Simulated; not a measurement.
# Hg2Se4AsRb2, r2SCAN: a self-consistent calculation at fixed positions

Program: an electronic-structure code (development build), plane waves with its own PAW datasets. The cell is a crystal's, with a point defect. It was generated, and needn't be a real material.

## Input

Lengths are in Å, energies in eV and positions fractional. Keys for the starting density, mixing and convergence are left out.

```yaml
crystal:
  lattice:
    - [-4.385931, 4.35984, 3.652218]
    - [4.333217, -4.353244, 3.58151]
    - [4.331582, 4.298895, -3.644354]
  atoms:
    - { symbol: Hg, position: [0.980707, 0.969127, 0.963235] }
    - { symbol: Se, position: [0.444252, 0.420884, 0.373281] }
    - { symbol: Se, position: [0.584747, 0.902105, 0.994907] }
    - { symbol: Se, position: [0.101752, 0.007307, 0.632373] }
    - { symbol: Se, position: [0.929424, 0.612592, 0.020551] }
    - { symbol: As, position: [0.48368, 0.533457, 0.016959] }
    - { symbol: Rb, position: [0.975709, 0.500683, 0.529605] }
    - { symbol: Rb, position: [0.532287, 0.016363, 0.529856] }
    - { symbol: Hg, position: [0.604275, 0.531807, 0.700622] }
kpoints:
  mp_grid: { grid: [3, 3, 3], shift: [0.0, 0.0, 0.0] }
magnetization:
  spin_polarized: false
scf:
  occupations: { method: fermi_dirac }
  lower_state_search: "off"
hamiltonian:
  pseudopotentials: { kind: paw }
  xc: r2scan
basis:
  ecutwfc: 500
```

## Result

- Free energy: -60988.6275 eV per cell, -6776.5142 eV per atom (its zero depends on the PAW datasets)
- Energy extrapolated to zero smearing: -60988.5594 eV per cell
- Valence electrons: 137
- k-points at the start of the run: 14
- Spin: not polarised

Electrons near each atom are the smooth valence density's integral over a sphere (radii in Å: Hg 1.40, Se 1.40, As 1.40, Rb 1.40). The spheres may overlap, only waves up to 11 Å⁻¹ are summed, and the values aren't ionic charges.

| Atom | Electrons |
|---|---|
| Hg 1 | 18.66 |
| Se 2 | 15.74 |
| Se 3 | 15.02 |
| Se 4 | 14.90 |
| Se 5 | 15.09 |
| As 6 | 13.79 |
| Rb 7 | 7.49 |
| Rb 8 | 7.47 |
| Hg 9 | 19.33 |

Long-wave Fourier components of the smooth valence density, as its integral over the cell times exp(-iG·r), in electrons:

| h k l | d, Å | Re | Im |
|---|---|---|---|
| 1 -1 0 | 6.163 | 46.5 | -15.7 |
| 0 0 1 | 6.086 | 19.9 | 20.9 |
| 1 0 -1 | 5.593 | 17.5 | 9.15 |
| 1 0 0 | 5.556 | -10.7 | 13.5 |
| 0 1 -1 | 5.546 | 15.9 | 17.6 |
| 0 1 0 | 5.513 | -10.1 | 18.6 |
| 1 -1 -1 | 4.332 | -2.96 | -1.44 |
| 1 -1 1 | 4.329 | 15.9 | 24.1 |
| 1 1 -1 | 3.617 | -26.3 | -4.73 |
| 2 -1 -1 | 3.448 | 16.4 | -28.3 |
| 2 -1 0 | 3.439 | -10.8 | -31.3 |
| 1 0 -2 | 3.419 | 7.75 | 16.0 |
| 1 -2 1 | 3.416 | 13.9 | 17.3 |
| 1 -2 0 | 3.409 | -9.81 | 19.0 |

This state isn't known to be the ground state.
